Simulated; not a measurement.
# Rh6MgP4, a composed functional: a self-consistent calculation at fixed positions

Program: an electronic-structure code (development build), plane waves with its own PAW datasets. The cell is a crystal's, with a point defect. It was generated, and needn't be a real material.

## Input

Lengths are in Å, energies in eV and positions fractional. Keys for the starting density, mixing and convergence are left out.

```yaml
crystal:
  lattice:
    - [3.589982, 6.1803, 0.011043]
    - [-3.563288, 6.164888, 0.026705]
    - [-0.007841, 0.010911, 3.603596]
  atoms:
    - { symbol: Rh, position: [0.17705, 0.608212, 0.488182] }
    - { symbol: Rh, position: [0.627167, 0.180448, 0.483424] }
    - { symbol: Rh, position: [0.187309, 0.199484, 0.52908] }
    - { symbol: Rh, position: [0.550724, 0.921212, 0.000707] }
    - { symbol: Rh, position: [0.946361, 0.541093, 0.008771] }
    - { symbol: Rh, position: [0.529358, 0.528354, 0.017877] }
    - { symbol: Mg, position: [0.349358, 0.341376, 0.014996] }
    - { symbol: P, position: [0.991777, 0.00819, 0.007286] }
    - { symbol: P, position: [0.823436, 0.379089, 0.506124] }
    - { symbol: P, position: [0.354917, 0.822931, 0.522622] }
    - { symbol: P, position: [0.781058, 0.825147, 0.486919] }
kpoints:
  mp_grid: { grid: [3, 3, 5], shift: [0.0, 0.0, 0.5] }
magnetization:
  spin_polarized: false
scf:
  occupations: { method: fermi_dirac }
  lower_state_search: "off"
hamiltonian:
  pseudopotentials: { kind: paw }
  xc: { exchange: { slater: 0.43, b88: 0.57 }, correlation: lyp }
basis:
  ecutwfc: 420
```

## Result

- Free energy: -42877.1847 eV per cell, -3897.9259 eV per atom (its zero depends on the PAW datasets)
- Energy extrapolated to zero smearing: -42877.0559 eV per cell
- Valence electrons: 132
- k-points at the start of the run: 23
- Spin: not polarised

Electrons near each atom are the smooth valence density's integral over a sphere (radii in Å: Rh 1.40, Mg 1.40, P 1.39). The spheres may overlap, only waves up to 11 Å⁻¹ are summed, and the values aren't ionic charges.

| Atom | Electrons |
|---|---|
| Rh 1 | 16.44 |
| Rh 2 | 16.53 |
| Rh 3 | 16.47 |
| Rh 4 | 16.56 |
| Rh 5 | 16.49 |
| Rh 6 | 16.38 |
| Mg 7 | 10.19 |
| P 8 | 4.01 |
| P 9 | 4.85 |
| P 10 | 4.74 |
| P 11 | 5.25 |

Long-wave Fourier components of the smooth valence density, as its integral over the cell times exp(-iG·r), in electrons:

| h k l | d, Å | Re | Im |
|---|---|---|---|
| 1 0 0 | 6.201 | -14.3 | -7.10 |
| 0 1 0 | 6.178 | -17.2 | -8.35 |
| 1 1 0 | 6.173 | -18.2 | 13.4 |
| 0 0 1 | 3.603 | 3.25 | -2.68 |
| 1 -1 0 | 3.577 | -8.86 | 4.20 |
| 2 1 0 | 3.574 | -11.6 | -0.15 |
| 1 2 0 | 3.560 | -7.74 | -5.32 |
| 0 1 1 | 3.122 | -12.6 | 18.0 |
| 1 1 1 | 3.120 | -6.67 | -13.7 |
| 1 0 -1 | 3.117 | -16.9 | 11.2 |
| 1 0 1 | 3.115 | -12.6 | 15.3 |
| 1 1 -1 | 3.104 | -14.1 | -9.34 |
| 0 1 -1 | 3.103 | -14.8 | 12.2 |
| 2 0 0 | 3.100 | 9.07 | -20.2 |

This state isn't known to be the ground state.
